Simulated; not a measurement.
# CdV3, PBEsol: a self-consistent calculation at fixed positions

Program: an electronic-structure code (development build), plane waves with its own PAW datasets. The cell matches entry 1524556 of the Crystallography Open Database, at 0.999 times its volume per atom.

## Input

Lengths are in Å, energies in eV and positions fractional. Keys for the starting density, mixing and convergence are left out.

```yaml
crystal:
  lattice:
    - [4.94201, 0.0, 0.0]
    - [0.0, 4.94201, 0.0]
    - [0.0, 0.0, 4.94201]
  atoms:
    - { symbol: Cd, position: [0.0, 0.0, 0.0] }
    - { symbol: V, position: [0.5, 0.0, 0.5] }
    - { symbol: V, position: [0.0, 0.5, 0.5] }
    - { symbol: V, position: [0.5, 0.5, 0.0] }
kpoints:
  mp_grid: { grid: [4, 4, 4], shift: [0.5, 0.5, 0.5] }
magnetization:
  spin_polarized: false
scf:
  occupations: { method: fermi_dirac }
  lower_state_search: "off"
hamiltonian:
  pseudopotentials: { kind: paw }
  xc: pbesol
basis:
  ecutwfc: 420
```

## Result

- Free energy: -16829.6959 eV per cell, -4207.4240 eV per atom (its zero depends on the PAW datasets)
- Energy extrapolated to zero smearing: -16829.4666 eV per cell
- Valence electrons: 59
- k-points at the start of the run: 4
- Spin: not polarised

Electrons near each atom are the smooth valence density's integral over a sphere (radii in Å: Cd 1.40, V 1.40). The spheres may overlap, only waves up to 11 Å⁻¹ are summed, and the values aren't ionic charges.

| Atom | Electrons |
|---|---|
| Cd 1 | 18.53 |
| V 2 | 11.40 |
| V 3 | 11.40 |
| V 4 | 11.40 |

Long-wave Fourier components of the smooth valence density, as its integral over the cell times exp(-iG·r), in electrons:

| h k l | d, Å | Re | Im |
|---|---|---|---|
| 0 0 1 | 4.942 | 6.28 | 0.00 |
| 0 1 0 | 4.942 | 6.28 | 0.00 |
| 1 0 0 | 4.942 | 6.28 | 0.00 |
| 0 1 1 | 3.494 | 5.71 | 0.00 |
| 0 1 -1 | 3.494 | 5.71 | 0.00 |
| 1 0 1 | 3.494 | 5.71 | 0.00 |
| 1 0 -1 | 3.494 | 5.71 | 0.00 |
| 1 1 0 | 3.494 | 5.71 | 0.00 |
| 1 -1 0 | 3.494 | 5.71 | 0.00 |
| 1 1 1 | 2.853 | 36.6 | 0.00 |
| 1 1 -1 | 2.853 | 36.6 | 0.00 |
| 1 -1 1 | 2.853 | 36.6 | 0.00 |
| 1 -1 -1 | 2.853 | 36.6 | 0.00 |
| 0 0 2 | 2.471 | 32.7 | 0.00 |

This state isn't known to be the ground state.
